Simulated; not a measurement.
# Bi2O2Br2Cl, PBE: a self-consistent calculation at fixed positions

Program: an electronic-structure code (development build), plane waves with its own PAW datasets. The cell is a crystal's, with a point defect. It was generated, and needn't be a real material.

## Input

Lengths are in Å, energies in eV and positions fractional. Keys for the starting density, mixing and convergence are left out.

```yaml
crystal:
  lattice:
    - [4.391833, 0.024689, -0.125717]
    - [0.024689, 4.046797, -0.11165]
    - [-0.260092, -0.230991, 8.471134]
  atoms:
    - { symbol: Bi, position: [0.011183, 0.472953, 0.145905] }
    - { symbol: Bi, position: [0.541162, 0.006989, 0.86632] }
    - { symbol: O, position: [0.977224, 0.999957, 0.006846] }
    - { symbol: O, position: [0.535945, 0.494708, 0.015137] }
    - { symbol: Br, position: [0.045096, 0.532602, 0.64194] }
    - { symbol: Br, position: [0.494405, 0.009633, 0.343869] }
    - { symbol: Cl, position: [0.100692, 0.044451, 0.551152] }
kpoints:
  mp_grid: { grid: [4, 5, 2], shift: [0.0, 0.5, 0.0] }
magnetization:
  spin_polarized: false
scf:
  occupations: { method: fermi_dirac }
  lower_state_search: "off"
hamiltonian:
  pseudopotentials: { kind: paw }
  xc: pbe
basis:
  ecutwfc: 420
```

## Result

- Free energy: -32570.2677 eV per cell, -4652.8954 eV per atom (its zero depends on the PAW datasets)
- Energy extrapolated to zero smearing: -32570.2147 eV per cell
- Valence electrons: 63
- k-points at the start of the run: 22
- Spin: not polarised

Electrons near each atom are the smooth valence density's integral over a sphere (radii in Å: Bi 1.40, O 0.95, Br 1.40, Cl 1.28). The spheres may overlap, only waves up to 11 Å⁻¹ are summed, and the values aren't ionic charges.

| Atom | Electrons |
|---|---|
| Bi 1 | 12.58 |
| Bi 2 | 12.65 |
| O 3 | 5.61 |
| O 4 | 5.56 |
| Br 5 | 6.40 |
| Br 6 | 6.09 |
| Cl 7 | 6.52 |

Long-wave Fourier components of the smooth valence density, as its integral over the cell times exp(-iG·r), in electrons:

| h k l | d, Å | Re | Im |
|---|---|---|---|
| 0 0 1 | 8.451 | 15.3 | 0.12 |
| 1 0 0 | 4.386 | 4.02 | -0.47 |
| 0 0 2 | 4.225 | 7.71 | -4.18 |
| 0 1 0 | 4.042 | 4.95 | -2.96 |
| 1 0 -1 | 3.990 | -3.31 | 13.4 |
| 1 0 1 | 3.802 | -4.42 | -0.53 |
| 0 1 -1 | 3.726 | -1.76 | -10.4 |
| 0 1 1 | 3.572 | -4.39 | 9.06 |
| 1 0 -2 | 3.136 | 6.21 | 22.9 |
| 0 1 -2 | 3.003 | 4.12 | -19.6 |
| 1 1 0 | 2.986 | -9.54 | 0.01 |
| 1 -1 0 | 2.959 | -8.68 | 1.75 |
| 1 0 2 | 2.957 | -2.43 | -20.9 |
| 1 1 -1 | 2.889 | 2.63 | 1.42 |

This state isn't known to be the ground state.
